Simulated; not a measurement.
# Ba2Sb4, PBE: a self-consistent calculation at fixed positions

Program: an electronic-structure code (development build), plane waves with its own PAW datasets. The cell is disordered. It was generated, and needn't be a real material.

## Input

Lengths are in Å, energies in eV and positions fractional. Keys for the starting density, mixing and convergence are left out.

```yaml
crystal:
  lattice:
    - [5.820481, -0.28367, 1.104571]
    - [-0.017586, 6.058137, 0.083179]
    - [-0.106797, -0.316702, 6.048887]
  atoms:
    - { symbol: Ba, position: [0.421832, 0.680646, 0.625923] }
    - { symbol: Ba, position: [0.94832, 0.338739, 0.413384] }
    - { symbol: Sb, position: [0.610102, 0.295128, 0.925018] }
    - { symbol: Sb, position: [0.140156, 0.82885, 0.177231] }
    - { symbol: Sb, position: [0.447522, 0.14461, 0.36748] }
    - { symbol: Sb, position: [0.67472, 0.792644, 0.077123] }
kpoints:
  mp_grid: { grid: [3, 3, 3], shift: [0.0, 0.0, 0.0] }
magnetization:
  spin_polarized: false
scf:
  occupations: { method: fermi_dirac }
  lower_state_search: "off"
hamiltonian:
  pseudopotentials: { kind: paw }
  xc: pbe
basis:
  ecutwfc: 420
```

## Result

- Free energy: -37838.7739 eV per cell, -6306.4623 eV per atom (its zero depends on the PAW datasets)
- Energy extrapolated to zero smearing: -37838.7100 eV per cell
- Valence electrons: 80
- k-points at the start of the run: 14
- Spin: not polarised

Electrons near each atom are the smooth valence density's integral over a sphere (radii in Å: Ba 1.40, Sb 1.40). The spheres may overlap, only waves up to 11 Å⁻¹ are summed, and the values aren't ionic charges.

| Atom | Electrons |
|---|---|
| Ba 1 | 7.42 |
| Ba 2 | 7.44 |
| Sb 3 | 13.09 |
| Sb 4 | 13.14 |
| Sb 5 | 13.24 |
| Sb 6 | 13.09 |

Long-wave Fourier components of the smooth valence density, as the integral over the cell of the density times exp(-iG·r), in electrons:

| h k l | d, Å | Re | Im |
|---|---|---|---|
| 0 1 0 | 6.049 | 6.93 | 1.60 |
| 0 0 1 | 5.966 | 8.62 | -19.8 |
| 1 0 0 | 5.838 | -19.1 | 4.40 |
| 1 0 1 | 4.579 | -9.57 | 7.85 |
| 0 1 -1 | 4.314 | -4.66 | 23.7 |
| 1 -1 0 | 4.292 | -8.65 | -14.7 |
| 0 1 1 | 4.184 | 7.91 | -1.96 |
| 1 1 0 | 4.115 | 3.12 | 3.73 |
| 1 0 -1 | 3.858 | 3.49 | 19.2 |
| 1 -1 1 | 3.755 | -3.09 | -3.55 |
| 1 1 1 | 3.555 | 9.20 | 14.6 |
| 1 -1 -1 | 3.265 | 15.3 | -6.76 |
| 1 1 -1 | 3.241 | 4.92 | -3.00 |
| 0 2 0 | 3.024 | -26.2 | 8.67 |

This state isn't known to be the ground state.
